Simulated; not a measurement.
# SmAu6, PBE +U: a self-consistent calculation at fixed positions

Program: an electronic-structure code (development build), plane waves with its own PAW datasets. The cell is a known structure type with other elements put in, at an estimated volume. It was generated, and needn't be a real material.

## Input

Lengths are in Å, energies in eV and positions fractional. Keys for the starting density, mixing and convergence are left out.

```yaml
crystal:
  lattice:
    - [5.26684024, 0.0, 0.0]
    - [0.0, 5.26684024, 0.0]
    - [0.0, 0.0, 5.26684024]
  atoms:
    - { symbol: Sm, position: [0.5, 0.5, 0.5], spin: 5.0 }
    - { symbol: Au, position: [0.0, 0.0, 0.2967] }
    - { symbol: Au, position: [0.0, 0.0, 0.7033] }
    - { symbol: Au, position: [0.2967, 0.0, 0.0] }
    - { symbol: Au, position: [0.7033, 0.0, 0.0] }
    - { symbol: Au, position: [0.0, 0.2967, 0.0] }
    - { symbol: Au, position: [0.0, 0.7033, 0.0] }
kpoints:
  mp_grid: { grid: [4, 4, 4], shift: [0.5, 0.5, 0.5] }
magnetization:
  spin_polarized: true
scf:
  occupations: { method: gaussian, width: 0.0901 }
hamiltonian:
  pseudopotentials: { kind: paw }
  xc: pbe
  hubbard:
    projectors: all-electron-ortho-atomic
    sites: [{ species: Sm, l: f, u: 8.01, j: 0.54 }]
basis:
  ecutwfc: 420
```

## Result

- Free energy: -87107.7180 eV per cell, -12443.9597 eV per atom (its zero depends on the PAW datasets)
- Energy extrapolated to zero smearing: -87107.6981 eV per cell
- Valence electrons: 130
- k-points at the start of the run: 32 (the crystal's symmetry wasn't imposed)
- Spin: collinear
- Total spin moment of the cell: about 6.6 μB

Electrons near each atom are the smooth valence density's integral over a sphere (radii in Å: Sm 1.40, Au 1.40). The spheres may overlap, only waves up to 11 Å⁻¹ are summed, and the values aren't ionic charges. The spin moments are the program's own, from other spheres that don't overlap.

| Atom | Electrons | Spin moment, μB |
|---|---|---|
| Sm 1 | 13.67 | 6.07 |
| Au 2 | 19.84 | 0.03 |
| Au 3 | 19.84 | 0.03 |
| Au 4 | 19.84 | 0.03 |
| Au 5 | 19.84 | 0.03 |
| Au 6 | 19.84 | 0.03 |
| Au 7 | 19.84 | 0.03 |

Eigenvalues of the Hubbard occupation matrices (spin up; spin down):

- Sm 1 4f: 0.00 1.00 1.00 1.00 1.00 1.00 1.00; 0.00 0.00 0.00 0.00 0.00 0.00 0.00

Long-wave Fourier components of the smooth valence density, as its integral over the cell times exp(-iG·r), in electrons:

| h k l | d, Å | Re | Im |
|---|---|---|---|
| 0 0 1 | 5.267 | 42.3 | 0.00 |
| 0 1 0 | 5.267 | 42.3 | 0.00 |
| 1 0 0 | 5.267 | 42.3 | 0.00 |
| 0 1 1 | 3.724 | 21.9 | 0.00 |
| 0 1 -1 | 3.724 | 21.9 | 0.00 |
| 1 0 1 | 3.724 | 21.9 | 0.00 |
| 1 0 -1 | 3.724 | 21.9 | 0.00 |
| 1 1 0 | 3.724 | 21.9 | 0.00 |
| 1 -1 0 | 3.724 | 21.9 | 0.00 |
| 1 1 1 | 3.041 | -29.5 | 0.00 |
| 1 1 -1 | 3.041 | -29.5 | 0.00 |
| 1 -1 1 | 3.041 | -29.5 | 0.00 |
| 1 -1 -1 | 3.041 | -29.5 | 0.00 |
| 0 0 2 | 2.633 | 31.8 | 0.00 |

This state isn't known to be the ground state. An open f shell has many self-consistent states, and a run often ends in a higher one.
